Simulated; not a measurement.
# Rb2Cl6Pb, a composed functional: a self-consistent calculation at fixed positions

Program: an electronic-structure code (development build), plane waves with its own PAW datasets. The cell is strained, with displaced atoms. It was generated, and needn't be a real material.

## Input

Lengths are in Å, energies in eV and positions fractional. Keys for the starting density, mixing and convergence are left out.

```yaml
crystal:
  lattice:
    - [0.043977, 4.963139, 4.958457]
    - [5.00759, 0.014914, 4.98752]
    - [4.980348, 4.96496, 0.042156]
  atoms:
    - { symbol: Rb, position: [0.253768, 0.244521, 0.24952] }
    - { symbol: Rb, position: [0.74712, 0.755026, 0.74377] }
    - { symbol: Cl, position: [0.760684, 0.240482, 0.250307] }
    - { symbol: Cl, position: [0.235964, 0.759806, 0.244226] }
    - { symbol: Cl, position: [0.242259, 0.758802, 0.763122] }
    - { symbol: Cl, position: [0.756928, 0.237192, 0.758523] }
    - { symbol: Cl, position: [0.230634, 0.244635, 0.759003] }
    - { symbol: Cl, position: [0.757222, 0.766767, 0.23454] }
    - { symbol: Pb, position: [0.998671, 0.997812, 0.999855] }
kpoints:
  mp_grid: { grid: [3, 3, 3], shift: [0.0, 0.5, 0.5] }
magnetization:
  spin_polarized: false
scf:
  occupations: { method: fermi_dirac, width: 0.139 }
  lower_state_search: "off"
hamiltonian:
  pseudopotentials: { kind: paw }
  xc: { exchange: { slater: 0.12, rpbe: 0.88 }, correlation: pbe }
basis:
  ecutwfc: 420
```

## Result

- Free energy: -24853.3234 eV per cell, -2761.4804 eV per atom (its zero depends on the PAW datasets)
- Energy extrapolated to zero smearing: -24853.3233 eV per cell
- Valence electrons: 74
- k-points at the start of the run: 14
- Spin: not polarised

Electrons near each atom are the smooth valence density's integral over a sphere (radii in Å: Rb 1.40, Cl 1.28, Pb 1.40). The spheres may overlap, only waves up to 11 Å⁻¹ are summed, and the values aren't ionic charges.

| Atom | Electrons |
|---|---|
| Rb 1 | 7.46 |
| Rb 2 | 7.46 |
| Cl 3 | 6.27 |
| Cl 4 | 6.29 |
| Cl 5 | 6.30 |
| Cl 6 | 6.29 |
| Cl 7 | 6.29 |
| Cl 8 | 6.31 |
| Pb 9 | 12.39 |

Long-wave Fourier components of the smooth valence density, as the integral over the cell of the density times exp(-iG·r), in electrons:

| h k l | d, Å | Re | Im |
|---|---|---|---|
| 1 1 1 | 5.766 | 13.2 | 0.24 |
| 0 1 0 | 5.743 | 14.1 | 0.11 |
| 0 0 1 | 5.701 | 12.9 | -0.01 |
| 1 0 0 | 5.699 | 13.4 | 0.16 |
| 0 1 1 | 4.972 | 8.72 | 0.14 |
| 1 0 1 | 4.957 | 8.71 | -0.21 |
| 1 1 0 | 4.952 | 8.82 | 0.50 |
| 1 2 1 | 3.534 | 10.0 | 1.33 |
| 1 1 2 | 3.516 | 9.91 | 1.64 |
| 2 1 1 | 3.508 | 10.0 | -0.96 |
| 1 -1 0 | 3.504 | 9.92 | 0.53 |
| 0 1 -1 | 3.498 | 9.97 | 0.61 |
| 1 0 -1 | 3.483 | 9.94 | -0.34 |
| 1 2 2 | 3.011 | 7.13 | 0.40 |

This state isn't known to be the ground state.
